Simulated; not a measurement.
# Mg12F23, PBE: a self-consistent calculation at fixed positions

Program: an electronic-structure code (development build), plane waves with its own PAW datasets. The cell is a crystal's, with a point defect. It was generated, and needn't be a real material.

## Input

Lengths are in Å, energies in eV and positions fractional. Keys for the starting density, mixing and convergence are left out.

```yaml
crystal:
  lattice:
    - [4.60528882, 4.60528882, 0.0]
    - [-4.60528882, 4.60528882, 0.0]
    - [0.0, 0.0, 9.11847187]
  atoms:
    - { symbol: Mg, position: [0.0, 0.0, 0.0], spin: 0.3333 }
    - { symbol: Mg, position: [0.0, 0.0, 0.333333333] }
    - { symbol: Mg, position: [0.0, 0.0, 0.666666667], spin: 0.3333 }
    - { symbol: Mg, position: [0.5, 0.5, 0.0] }
    - { symbol: Mg, position: [0.5, 0.5, 0.333333333] }
    - { symbol: Mg, position: [0.5, 0.5, 0.666666667] }
    - { symbol: Mg, position: [0.5, 0.0, 0.166666667] }
    - { symbol: Mg, position: [0.5, 0.0, 0.5] }
    - { symbol: Mg, position: [0.5, 0.0, 0.833333333] }
    - { symbol: Mg, position: [0.0, 0.5, 0.166666667] }
    - { symbol: Mg, position: [0.0, 0.5, 0.5] }
    - { symbol: Mg, position: [0.0, 0.5, 0.833333333], spin: 0.3333 }
    - { symbol: F, position: [0.304, 0.0, 0.0] }
    - { symbol: F, position: [0.304, 0.0, 0.333333333] }
    - { symbol: F, position: [0.304, 0.0, 0.666666667] }
    - { symbol: F, position: [0.804, 0.5, 0.0] }
    - { symbol: F, position: [0.804, 0.5, 0.333333333] }
    - { symbol: F, position: [0.804, 0.5, 0.666666667] }
    - { symbol: F, position: [0.696, 0.0, 0.0] }
    - { symbol: F, position: [0.696, 0.0, 0.333333333] }
    - { symbol: F, position: [0.696, 0.0, 0.666666667] }
    - { symbol: F, position: [0.196, 0.5, 0.0] }
    - { symbol: F, position: [0.196, 0.5, 0.333333333] }
    - { symbol: F, position: [0.196, 0.5, 0.666666667] }
    - { symbol: F, position: [0.5, 0.696, 0.166666667] }
    - { symbol: F, position: [0.5, 0.696, 0.5] }
    - { symbol: F, position: [0.5, 0.696, 0.833333333] }
    - { symbol: F, position: [0.0, 0.196, 0.166666667] }
    - { symbol: F, position: [0.0, 0.196, 0.5] }
    - { symbol: F, position: [0.0, 0.196, 0.833333333] }
    - { symbol: F, position: [0.5, 0.304, 0.166666667] }
    - { symbol: F, position: [0.5, 0.304, 0.5] }
    - { symbol: F, position: [0.5, 0.304, 0.833333333] }
    - { symbol: F, position: [0.0, 0.804, 0.166666667] }
    - { symbol: F, position: [0.0, 0.804, 0.5] }
kpoints:
  mp_grid: { grid: [3, 3, 2], shift: [0.5, 0.5, 0.0] }
magnetization:
  spin_polarized: true
scf:
  occupations: { method: fermi_dirac, width: 0.0255 }
hamiltonian:
  pseudopotentials: { kind: paw }
  xc: pbe
basis:
  ecutwfc: 420
```

## Result

- Free energy: -41733.8951 eV per cell, -1192.3970 eV per atom (its zero depends on the PAW datasets)
- Energy extrapolated to zero smearing: -41733.8951 eV per cell
- Valence electrons: 281
- k-points at the start of the run: 8
- Spin: collinear

Electrons near each atom are the smooth valence density's integral over a sphere (radii in Å: Mg 1.40, F 0.96). The spheres may overlap, only waves up to 11 Å⁻¹ are summed, and the values aren't ionic charges. The spin moments are the program's own, from other spheres that don't overlap.

| Atom | Electrons | Spin moment, μB |
|---|---|---|
| Mg 1 | 9.74 | 0.02 |
| Mg 2 | 9.94 | 0.00 |
| Mg 3 | 9.74 | 0.02 |
| Mg 4 | 9.94 | 0.00 |
| Mg 5 | 9.94 | 0.00 |
| Mg 6 | 9.94 | 0.00 |
| Mg 7 | 9.95 | 0.00 |
| Mg 8 | 9.95 | 0.00 |
| Mg 9 | 9.95 | 0.00 |
| Mg 10 | 9.95 | 0.00 |
| Mg 11 | 9.95 | 0.00 |
| Mg 12 | 9.73 | 0.02 |
| F 13 | 6.79 | 0.01 |
| F 14 | 6.79 | 0.00 |
| F 15 | 6.78 | 0.01 |
| F 16 | 6.78 | 0.01 |
| F 17 | 6.79 | 0.00 |
| F 18 | 6.78 | 0.01 |
| F 19 | 6.79 | 0.01 |
| F 20 | 6.79 | 0.00 |
| F 21 | 6.78 | 0.01 |
| F 22 | 6.78 | 0.01 |
| F 23 | 6.79 | 0.00 |
| F 24 | 6.78 | 0.01 |
| F 25 | 6.79 | 0.00 |
| F 26 | 6.79 | 0.00 |
| F 27 | 6.79 | 0.01 |
| F 28 | 6.79 | 0.00 |
| F 29 | 6.79 | 0.00 |
| F 30 | 6.78 | 0.02 |
| F 31 | 6.79 | 0.00 |
| F 32 | 6.79 | 0.00 |
| F 33 | 6.79 | 0.00 |
| F 34 | 6.79 | 0.01 |
| F 35 | 6.79 | 0.01 |

Long-wave Fourier components of the smooth valence density, as its integral over the cell times exp(-iG·r), in electrons:

| h k l | d, Å | Re | Im |
|---|---|---|---|
| 0 0 1 | 9.118 | -3.41 | -5.90 |
| 0 1 0 | 6.513 | -2.20 | -6.24 |
| 1 0 0 | 6.513 | -6.65 | 0.00 |
| 0 1 1 | 5.300 | 4.19 | -4.90 |
| 0 1 -1 | 5.300 | -6.33 | -1.18 |
| 1 0 1 | 5.300 | -3.24 | -5.61 |
| 1 0 -1 | 5.300 | -3.24 | 5.61 |
| 1 1 0 | 4.605 | -2.09 | -5.92 |
| 1 -1 0 | 4.605 | -2.09 | 5.92 |
| 0 0 2 | 4.559 | 3.14 | -5.44 |
| 1 1 1 | 4.111 | 3.98 | -4.65 |
| 1 1 -1 | 4.111 | -6.01 | -1.12 |
| 1 -1 1 | 4.111 | -6.01 | 1.12 |
| 1 -1 -1 | 4.111 | 3.98 | 4.65 |

This state isn't known to be the ground state.
